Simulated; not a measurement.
# PdCrSe2, HSE06: a self-consistent calculation at fixed positions

Program: an electronic-structure code (development build), plane waves with its own PAW datasets. The cell is a known structure type with other elements put in, at an estimated volume. It was generated, and needn't be a real material.

## Input

Lengths are in Å, energies in eV and positions fractional. Keys for the starting density, mixing and convergence are left out.

```yaml
crystal:
  lattice:
    - [1.765077, 3.057204, 0.0]
    - [-1.765077, 3.057204, 0.0]
    - [-1.765077, 1.019064, 7.252647]
  atoms:
    - { symbol: Pd, position: [0.8327, 0.3346, 0.4982], spin: 1.0 }
    - { symbol: Cr, position: [0.3333, 0.3334, 0.9999], spin: 3.0 }
    - { symbol: Se, position: [0.9403, 0.1194, 0.821] }
    - { symbol: Se, position: [0.7253, 0.5494, 0.176] }
kpoints:
  mp_grid: { grid: [4, 4, 2], shift: [0, 0, 0] }
magnetization:
  spin_polarized: true
scf:
  occupations: { method: gaussian, width: 0.0124 }
hamiltonian:
  pseudopotentials: { kind: paw }
  xc: hse06
basis:
  ecutwfc: 420
```

## Result

The hybrid ran on the mesh above. Its free energy and density were then corrected to a 6×6×3 mesh, by adding the change that a PBE run showed between the two meshes.

- Free energy: -21294.6542 eV per cell, -5323.6636 eV per atom (its zero depends on the PAW datasets)
- Valence electrons: 64
- k-points at the start of the run: 14
- Spin: collinear
- Total spin moment of the cell: about 2.4 μB

Electrons near each atom are the smooth valence density's integral over a sphere (radii in Å: Pd 1.40, Cr 1.40, Se 1.40). The spheres may overlap, only waves up to 11 Å⁻¹ are summed, and the values aren't ionic charges. The spin moments are the program's own, from other spheres that don't overlap.

| Atom | Electrons | Spin moment, μB |
|---|---|---|
| Pd 1 | 17.28 | -0.34 |
| Cr 2 | 13.71 | 2.77 |
| Se 3 | 15.40 | -0.08 |
| Se 4 | 15.42 | -0.09 |

Long-wave Fourier components of the smooth valence density, as its integral over the cell times exp(-iG·r), in electrons:

| h k l | d, Å | Re | Im |
|---|---|---|---|
| 0 0 1 | 7.253 | 9.28 | -0.06 |
| 0 0 2 | 3.626 | 8.91 | 0.03 |
| 1 1 0 | 3.027 | 9.60 | -16.8 |
| 1 0 0 | 3.027 | 9.60 | 16.8 |
| 0 1 1 | 3.027 | 9.62 | 16.8 |
| 1 0 -1 | 2.943 | -12.8 | -21.9 |
| 1 1 1 | 2.943 | -12.8 | 21.9 |
| 0 1 0 | 2.943 | -12.8 | -21.9 |
| 1 1 -1 | 2.665 | -0.54 | 0.81 |
| 1 0 1 | 2.665 | -0.54 | -0.81 |
| 0 1 2 | 2.665 | -0.55 | -0.83 |
| 0 1 -1 | 2.502 | -8.51 | -14.5 |
| 1 1 2 | 2.502 | -8.51 | 14.5 |
| 1 0 -2 | 2.502 | -8.51 | -14.5 |

This state isn't known to be the ground state.
